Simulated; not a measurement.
# Zn4Br8, PBE: a self-consistent calculation at fixed positions

Program: an electronic-structure code (development build), plane waves with its own PAW datasets. The cell is strained, with displaced atoms. It was generated, and needn't be a real material.

## Input

Lengths are in Å, energies in eV and positions fractional. Keys for the starting density, mixing and convergence are left out.

```yaml
crystal:
  lattice:
    - [5.883425, 3.575705, -0.145522]
    - [-0.068803, 4.619154, 6.077566]
    - [3.844269, -2.516301, 6.184246]
  atoms:
    - { symbol: Zn, position: [0.968173, 0.010029, 0.016943] }
    - { symbol: Zn, position: [0.021235, 0.478003, 0.477422] }
    - { symbol: Zn, position: [0.508362, 0.204094, 0.725151] }
    - { symbol: Zn, position: [0.514158, 0.767035, 0.255011] }
    - { symbol: Br, position: [0.23456, 0.073702, 0.647451] }
    - { symbol: Br, position: [0.299547, 0.652974, 0.092843] }
    - { symbol: Br, position: [0.752682, 0.365728, 0.437852] }
    - { symbol: Br, position: [0.771043, 0.859309, 0.857192] }
    - { symbol: Br, position: [0.234498, 0.065759, 0.174901] }
    - { symbol: Br, position: [0.223956, 0.656688, 0.62615] }
    - { symbol: Br, position: [0.755736, 0.369794, 0.854642] }
    - { symbol: Br, position: [0.757355, 0.837137, 0.413434] }
kpoints:
  mp_grid: { grid: [3, 3, 3], shift: [0.5, 0.0, 0.0] }
magnetization:
  spin_polarized: false
scf:
  occupations: { method: fermi_dirac }
  lower_state_search: "off"
hamiltonian:
  pseudopotentials: { kind: paw }
  xc: pbe
basis:
  ecutwfc: 420
```

## Result

- Free energy: -35548.6548 eV per cell, -2962.3879 eV per atom (its zero depends on the PAW datasets)
- Energy extrapolated to zero smearing: -35548.6547 eV per cell
- Valence electrons: 104
- k-points at the start of the run: 14
- Spin: not polarised

Electrons near each atom are the smooth valence density's integral over a sphere (radii in Å: Zn 1.40, Br 1.40). The spheres may overlap, only waves up to 11 Å⁻¹ are summed, and the values aren't ionic charges.

| Atom | Electrons |
|---|---|
| Zn 1 | 10.80 |
| Zn 2 | 10.87 |
| Zn 3 | 10.82 |
| Zn 4 | 10.91 |
| Br 5 | 6.00 |
| Br 6 | 6.01 |
| Br 7 | 6.13 |
| Br 8 | 6.01 |
| Br 9 | 6.07 |
| Br 10 | 5.96 |
| Br 11 | 6.02 |
| Br 12 | 6.03 |

Long-wave Fourier components of the smooth valence density, as its integral over the cell times exp(-iG·r), in electrons:

| h k l | d, Å | Re | Im |
|---|---|---|---|
| 0 0 1 | 6.870 | -5.21 | 1.60 |
| 0 1 0 | 6.711 | 7.14 | 3.85 |
| 1 0 0 | 6.534 | 1.38 | 2.46 |
| 0 1 1 | 6.174 | 40.6 | 3.78 |
| 1 1 1 | 5.412 | 0.89 | 1.37 |
| 1 1 0 | 5.273 | 0.61 | -4.03 |
| 1 0 1 | 5.080 | -2.56 | 0.28 |
| 1 0 -1 | 4.451 | 2.57 | 1.27 |
| 1 -1 0 | 4.253 | -4.76 | 2.11 |
| 0 1 -1 | 4.064 | -0.18 | 1.65 |
| 1 -1 -1 | 3.917 | -0.57 | 7.97 |
| 0 1 2 | 3.710 | -8.90 | -7.69 |
| 1 2 1 | 3.678 | -6.43 | -5.20 |
| 1 1 2 | 3.659 | 7.45 | -4.23 |

This state isn't known to be the ground state.
